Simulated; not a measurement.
# In2Er4Ge4, r2SCAN: a self-consistent calculation at fixed positions

Program: an electronic-structure code (development build), plane waves with its own PAW datasets. The cell is a known structure type with other elements put in, then strained and with its atoms displaced. It was generated, and needn't be a real material.

## Input

Lengths are in Å, energies in eV and positions fractional. Keys for the starting density, mixing and convergence are left out.

```yaml
crystal:
  lattice:
    - [7.433192, -0.054479, 0.078203]
    - [-0.054479, 7.612146, 0.038605]
    - [0.0453, 0.022363, 4.350794]
  atoms:
    - { symbol: In, position: [0.997491, 0.022193, 0.971996] }
    - { symbol: In, position: [0.475638, 0.520079, 0.982544] }
    - { symbol: Er, position: [0.201277, 0.664506, 0.510151] }
    - { symbol: Er, position: [0.31105, 0.19498, 0.500287] }
    - { symbol: Er, position: [0.808804, 0.288594, 0.509334] }
    - { symbol: Er, position: [0.678115, 0.822858, 0.474458] }
    - { symbol: Ge, position: [0.374607, 0.852093, 0.013539] }
    - { symbol: Ge, position: [0.105378, 0.362382, 0.984361] }
    - { symbol: Ge, position: [0.605111, 0.123946, 0.988066] }
    - { symbol: Ge, position: [0.871331, 0.623907, 0.005568] }
kpoints:
  mp_grid: { grid: [3, 3, 4], shift: [0.5, 0.0, 0.5] }
magnetization:
  spin_polarized: false
scf:
  occupations: { method: fermi_dirac }
hamiltonian:
  pseudopotentials: { kind: paw }
  xc: r2scan
basis:
  ecutwfc: 500
```

## Result

- Free energy: -76828.5394 eV per cell, -7682.8539 eV per atom (its zero depends on the PAW datasets)
- Energy extrapolated to zero smearing: -76827.7712 eV per cell
- Valence electrons: 170
- k-points at the start of the run: 18
- Spin: not polarised

Electrons near each atom are the smooth valence density's integral over a sphere (radii in Å: In 1.40, Er 1.40, Ge 1.40). The spheres may overlap, only waves up to 11 Å⁻¹ are summed, and the values aren't ionic charges.

| Atom | Electrons |
|---|---|
| In 1 | 11.45 |
| In 2 | 11.49 |
| Er 3 | 19.93 |
| Er 4 | 19.92 |
| Er 5 | 19.93 |
| Er 6 | 19.93 |
| Ge 7 | 13.04 |
| Ge 8 | 13.05 |
| Ge 9 | 13.00 |
| Ge 10 | 12.89 |

Long-wave Fourier components of the smooth valence density, as its integral over the cell times exp(-iG·r), in electrons:

| h k l | d, Å | Re | Im |
|---|---|---|---|
| 0 1 0 | 7.611 | -0.10 | -2.77 |
| 1 0 0 | 7.431 | -3.07 | -2.40 |
| 1 -1 0 | 5.357 | -15.2 | 13.9 |
| 1 1 0 | 5.279 | -12.5 | 0.23 |
| 0 0 1 | 4.350 | -4.69 | 2.78 |
| 0 2 0 | 3.806 | -32.5 | -9.64 |
| 0 1 1 | 3.794 | 3.92 | 1.38 |
| 1 0 1 | 3.789 | 4.65 | 2.96 |
| 0 1 -1 | 3.760 | -6.00 | 4.85 |
| 1 0 -1 | 3.720 | -0.20 | -3.04 |
| 2 0 0 | 3.716 | -25.2 | 3.77 |
| 1 -2 0 | 3.408 | 15.3 | 0.32 |
| 1 1 1 | 3.394 | 2.56 | -1.09 |
| 1 -1 1 | 3.390 | 4.82 | -4.61 |

This state isn't known to be the ground state.
